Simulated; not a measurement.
# Ba3Ag2O8, a composed functional: a self-consistent calculation at fixed positions

Program: an electronic-structure code (development build), plane waves with its own PAW datasets. The cell is a known structure type with other elements put in, then strained and with its atoms displaced. It was generated, and needn't be a real material.

## Input

Lengths are in Å, energies in eV and positions fractional. Keys for the starting density, mixing and convergence are left out.

```yaml
crystal:
  lattice:
    - [5.822943, 0.02375, 0.030165]
    - [-2.890904, 5.020888, 0.011697]
    - [-2.86726, 1.704003, 7.005523]
  atoms:
    - { symbol: Ba, position: [0.025381, 0.971385, 0.022271] }
    - { symbol: Ba, position: [0.199083, 0.781664, 0.643148] }
    - { symbol: Ba, position: [0.812838, 0.258154, 0.360942] }
    - { symbol: Ag, position: [0.444087, 0.621983, 0.225423] }
    - { symbol: Ag, position: [0.605867, 0.410556, 0.779616] }
    - { symbol: O, position: [0.318816, 0.654246, 0.981982] }
    - { symbol: O, position: [0.648125, 0.285244, 0.014026] }
    - { symbol: O, position: [0.725169, 0.259923, 0.678472] }
    - { symbol: O, position: [0.787835, 0.841682, 0.687795] }
    - { symbol: O, position: [0.220049, 0.24508, 0.686493] }
    - { symbol: O, position: [0.322566, 0.813182, 0.2861] }
    - { symbol: O, position: [0.806381, 0.761958, 0.32032] }
    - { symbol: O, position: [0.235354, 0.210899, 0.289468] }
kpoints:
  mp_grid: { grid: [4, 4, 3], shift: [0.0, 0.0, 0.0] }
magnetization:
  spin_polarized: false
scf:
  occupations: { method: fermi_dirac }
  lower_state_search: "off"
hamiltonian:
  pseudopotentials: { kind: paw }
  xc:
    exchange: { pbe: { weight: 1.0, kappa: 1.239, mu: 0.2145 } }
    correlation: lda
basis:
  ecutwfc: 420
```

## Result

- Free energy: -37933.9516 eV per cell, -2917.9963 eV per atom (its zero depends on the PAW datasets)
- Energy extrapolated to zero smearing: -37933.8253 eV per cell
- Valence electrons: 116
- k-points at the start of the run: 26
- Spin: not polarised

Electrons near each atom are the smooth valence density's integral over a sphere (radii in Å: Ba 1.40, Ag 1.40, O 0.95). The spheres may overlap, only waves up to 11 Å⁻¹ are summed, and the values aren't ionic charges.

| Atom | Electrons |
|---|---|
| Ba 1 | 7.48 |
| Ba 2 | 7.44 |
| Ba 3 | 7.43 |
| Ag 4 | 19.45 |
| Ag 5 | 19.38 |
| O 6 | 5.75 |
| O 7 | 5.83 |
| O 8 | 5.63 |
| O 9 | 5.53 |
| O 10 | 5.59 |
| O 11 | 5.69 |
| O 12 | 5.70 |
| O 13 | 5.56 |

Long-wave Fourier components of the smooth valence density, as its integral over the cell times exp(-iG·r), in electrons:

| h k l | d, Å | Re | Im |
|---|---|---|---|
| 0 0 1 | 7.011 | 2.98 | -1.48 |
| 1 0 0 | 4.934 | -20.6 | 2.60 |
| 0 1 0 | 4.883 | -15.0 | 1.58 |
| 1 -1 -1 | 4.881 | -23.4 | 0.67 |
| 0 1 1 | 4.559 | 13.8 | -1.72 |
| 1 -1 0 | 4.539 | 10.8 | -3.56 |
| 1 0 -1 | 4.532 | 7.67 | -5.39 |
| 1 0 1 | 3.672 | -22.5 | 0.43 |
| 1 -1 -2 | 3.625 | -21.5 | 0.60 |
| 0 1 -1 | 3.616 | -23.6 | 3.50 |
| 0 0 2 | 3.506 | -35.5 | -2.63 |
| 0 1 2 | 3.245 | 18.4 | -5.58 |
| 1 -1 1 | 3.231 | 23.3 | -2.13 |
| 1 0 -2 | 3.211 | 24.9 | -0.88 |

This state isn't known to be the ground state.
